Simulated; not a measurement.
# Zr2S2Ni2, r2SCAN: a self-consistent calculation at fixed positions

Program: an electronic-structure code (development build), plane waves with its own PAW datasets. The cell is a known structure type with other elements put in, at an estimated volume. It was generated, and needn't be a real material.

## Input

Lengths are in Å, energies in eV and positions fractional. Keys for the starting density, mixing and convergence are left out.

```yaml
crystal:
  lattice:
    - [3.44678214, 0.0, 0.0]
    - [0.0, 3.44678214, 0.0]
    - [0.0, 0.0, 7.69248057]
  atoms:
    - { symbol: Zr, position: [0.0, 0.5, 0.263] }
    - { symbol: Zr, position: [0.5, 0.0, 0.737] }
    - { symbol: S, position: [0.0, 0.5, 0.62] }
    - { symbol: S, position: [0.5, 0.0, 0.38] }
    - { symbol: Ni, position: [0.0, 0.0, 0.0] }
    - { symbol: Ni, position: [0.5, 0.5, 0.0] }
kpoints:
  mp_grid: { grid: [5, 5, 3], shift: [0.0, 0.0, 0.0] }
magnetization:
  spin_polarized: false
scf:
  occupations: { method: fermi_dirac, width: 0.0296 }
  lower_state_search: "off"
hamiltonian:
  pseudopotentials: { kind: paw }
  xc: r2scan
basis:
  ecutwfc: 500
```

## Result

- Free energy: -21898.2481 eV per cell, -3649.7080 eV per atom (its zero depends on the PAW datasets)
- Energy extrapolated to zero smearing: -21898.2444 eV per cell
- Valence electrons: 72
- k-points at the start of the run: 12
- Spin: not polarised

Electrons near each atom are the smooth valence density's integral over a sphere (radii in Å: Zr 1.40, S 1.32, Ni 1.38). The spheres may overlap, only waves up to 11 Å⁻¹ are summed, and the values aren't ionic charges.

| Atom | Electrons |
|---|---|
| Zr 1 | 10.23 |
| Zr 2 | 10.23 |
| S 3 | 5.60 |
| S 4 | 5.60 |
| Ni 5 | 17.93 |
| Ni 6 | 17.93 |

Long-wave Fourier components of the smooth valence density, as its integral over the cell times exp(-iG·r), in electrons:

| h k l | d, Å | Re | Im |
|---|---|---|---|
| 0 0 1 | 7.692 | 24.9 | 0.00 |
| 0 0 2 | 3.846 | 15.8 | 0.00 |
| 0 1 1 | 3.146 | 0.00 | 8.47 |
| 0 1 -1 | 3.146 | 0.00 | -8.47 |
| 1 0 1 | 3.146 | 0.00 | -8.47 |
| 1 0 -1 | 3.146 | 0.00 | 8.47 |
| 0 1 2 | 2.567 | 0.00 | 2.33 |
| 0 1 -2 | 2.567 | 0.00 | -2.33 |
| 1 0 2 | 2.567 | 0.00 | -2.33 |
| 1 0 -2 | 2.567 | 0.00 | 2.33 |
| 0 0 3 | 2.564 | 30.0 | 0.00 |
| 1 1 0 | 2.437 | 11.8 | 0.00 |
| 1 -1 0 | 2.437 | 11.8 | 0.00 |
| 1 1 1 | 2.323 | 26.3 | 0.00 |

This state isn't known to be the ground state.
